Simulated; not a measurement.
# Tl2O7N2F2, r2SCAN: a self-consistent calculation at fixed positions

Program: an electronic-structure code (development build), plane waves with its own PAW datasets. The cell is a known structure type with other elements put in, then strained and with its atoms displaced. It was generated, and needn't be a real material.

## Input

Lengths are in Å, energies in eV and positions fractional. Keys for the starting density, mixing and convergence are left out.

```yaml
crystal:
  lattice:
    - [-5.139122, 0.003579, -0.103458]
    - [0.098207, 0.053279, 4.818976]
    - [0.043892, 7.529869, 2.491213]
  atoms:
    - { symbol: Tl, position: [0.99737, 0.103125, 0.773469] }
    - { symbol: Tl, position: [0.993065, 0.869661, 0.228805] }
    - { symbol: O, position: [0.475761, 0.296087, 0.7513] }
    - { symbol: O, position: [0.512493, 0.054804, 0.228398] }
    - { symbol: O, position: [0.282915, 0.644056, 0.6391] }
    - { symbol: O, position: [0.749111, 0.320981, 0.353279] }
    - { symbol: O, position: [0.743144, 0.668445, 0.621416] }
    - { symbol: O, position: [0.282715, 0.282086, 0.401429] }
    - { symbol: "N", position: [0.519839, 0.560672, 0.669183] }
    - { symbol: "N", position: [0.499581, 0.195253, 0.333134] }
    - { symbol: F, position: [0.754605, 0.741683, 0.989484] }
    - { symbol: F, position: [0.262524, 0.744689, 0.018956] }
    - { symbol: O, position: [0.98304, 0.291155, 0.003472] }
kpoints:
  mp_grid: { grid: [4, 4, 3], shift: [0.5, 0.0, 0.0] }
magnetization:
  spin_polarized: false
scf:
  occupations: { method: fermi_dirac }
  lower_state_search: "off"
hamiltonian:
  pseudopotentials: { kind: paw }
  xc: r2scan
basis:
  ecutwfc: 500
```

## Result

- Free energy: -29265.0671 eV per cell, -2251.1590 eV per atom (its zero depends on the PAW datasets)
- Energy extrapolated to zero smearing: -29264.9996 eV per cell
- Valence electrons: 92
- k-points at the start of the run: 24
- Spin: not polarised

Electrons near each atom are the smooth valence density's integral over a sphere (radii in Å: Tl 1.40, O 0.95, N 1.02, F 0.96). The spheres may overlap, only waves up to 11 Å⁻¹ are summed, and the values aren't ionic charges.

| Atom | Electrons |
|---|---|
| Tl 1 | 10.93 |
| Tl 2 | 10.94 |
| O 3 | 5.98 |
| O 4 | 5.94 |
| O 5 | 5.87 |
| O 6 | 5.63 |
| O 7 | 5.94 |
| O 8 | 5.67 |
| N 9 | 6.62 |
| N 10 | 5.92 |
| F 11 | 6.60 |
| F 12 | 6.59 |
| O 13 | 5.34 |

Long-wave Fourier components of the smooth valence density, as its integral over the cell times exp(-iG·r), in electrons:

| h k l | d, Å | Re | Im |
|---|---|---|---|
| 0 0 1 | 7.502 | 3.11 | 0.02 |
| 1 0 0 | 5.136 | 3.75 | 1.48 |
| 0 1 1 | 4.614 | 6.41 | -1.76 |
| 0 1 0 | 4.556 | 4.01 | -1.44 |
| 1 0 1 | 4.242 | 13.3 | 0.58 |
| 1 0 -1 | 4.234 | 10.5 | 1.42 |
| 0 0 2 | 3.751 | -12.5 | -2.15 |
| 0 1 2 | 3.507 | 8.95 | 17.3 |
| 1 -1 -1 | 3.500 | 9.31 | -7.02 |
| 1 -1 0 | 3.476 | 11.2 | -4.34 |
| 0 1 -1 | 3.431 | 8.95 | 18.8 |
| 1 1 1 | 3.369 | 11.3 | 2.63 |
| 1 1 0 | 3.344 | 8.67 | 3.66 |
| 1 0 2 | 3.032 | 0.49 | 0.04 |

This state isn't known to be the ground state.
